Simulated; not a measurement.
# O2Pa2Br6, BLYP: a self-consistent calculation at fixed positions

Program: an electronic-structure code (development build), plane waves with its own PAW datasets. The cell is strained, with displaced atoms. It was generated, and needn't be a real material.

## Input

Lengths are in Å, energies in eV and positions fractional. Keys for the starting density, mixing and convergence are left out.

```yaml
crystal:
  lattice:
    - [0.079471, 3.904775, 0.031257]
    - [8.523022, -1.778797, 0.027727]
    - [3.751001, 0.007903, -8.210537]
  atoms:
    - { symbol: O, position: [0.738035, 0.45702, 0.582749] }
    - { symbol: O, position: [0.258143, 0.529866, 0.419221] }
    - { symbol: Pa, position: [0.202544, 0.391521, 0.68885] }
    - { symbol: Pa, position: [0.819416, 0.595397, 0.318124] }
    - { symbol: Br, position: [0.346471, 0.668849, 0.750961] }
    - { symbol: Br, position: [0.678102, 0.346604, 0.253011] }
    - { symbol: Br, position: [0.604772, 0.232383, 0.93203] }
    - { symbol: Br, position: [0.396661, 0.770291, 0.06675] }
    - { symbol: Br, position: [0.066209, 0.094594, 0.644374] }
    - { symbol: Br, position: [0.92829, 0.900324, 0.351818] }
kpoints:
  mp_grid: { grid: [5, 3, 3], shift: [0.0, 0.5, 0.0] }
magnetization:
  spin_polarized: false
scf:
  occupations: { method: methfessel_paxton, width: 0.2675 }
  lower_state_search: "off"
hamiltonian:
  pseudopotentials: { kind: paw }
  xc: blyp
basis:
  ecutwfc: 420
```

## Result

- Free energy: -45282.2396 eV per cell, -4528.2240 eV per atom (its zero depends on the PAW datasets)
- Energy extrapolated to zero smearing: -45282.2397 eV per cell
- Valence electrons: 80
- k-points at the start of the run: 23
- Spin: not polarised

Electrons near each atom are the smooth valence density's integral over a sphere (radii in Å: O 0.95, Pa 1.40, Br 1.40). The spheres may overlap, only waves up to 11 Å⁻¹ are summed, and the values aren't ionic charges.

| Atom | Electrons |
|---|---|
| O 1 | 5.88 |
| O 2 | 5.90 |
| Pa 3 | 9.90 |
| Pa 4 | 10.07 |
| Br 5 | 6.11 |
| Br 6 | 6.26 |
| Br 7 | 6.16 |
| Br 8 | 6.13 |
| Br 9 | 6.08 |
| Br 10 | 6.08 |

Long-wave Fourier components of the smooth valence density, as its integral over the cell times exp(-iG·r), in electrons:

| h k l | d, Å | Re | Im |
|---|---|---|---|
| 0 0 1 | 8.229 | -15.1 | 0.20 |
| 0 1 0 | 7.801 | -23.4 | -0.62 |
| 0 1 1 | 7.374 | 24.8 | 1.32 |
| 0 1 -1 | 4.767 | 0.00 | -0.12 |
| 0 1 2 | 4.477 | -0.01 | -0.92 |
| 0 2 1 | 4.269 | -19.0 | -2.33 |
| 0 0 2 | 4.114 | -9.92 | 0.59 |
| 0 2 0 | 3.900 | 4.22 | 1.62 |
| 1 0 0 | 3.825 | 0.94 | 0.14 |
| 1 -1 0 | 3.747 | 0.42 | -0.27 |
| 0 2 2 | 3.687 | 6.38 | 0.12 |
| 1 0 1 | 3.587 | 1.95 | -1.50 |
| 1 -1 -1 | 3.567 | 2.36 | -0.83 |
| 1 0 -1 | 3.361 | -21.3 | 1.01 |

This state isn't known to be the ground state.
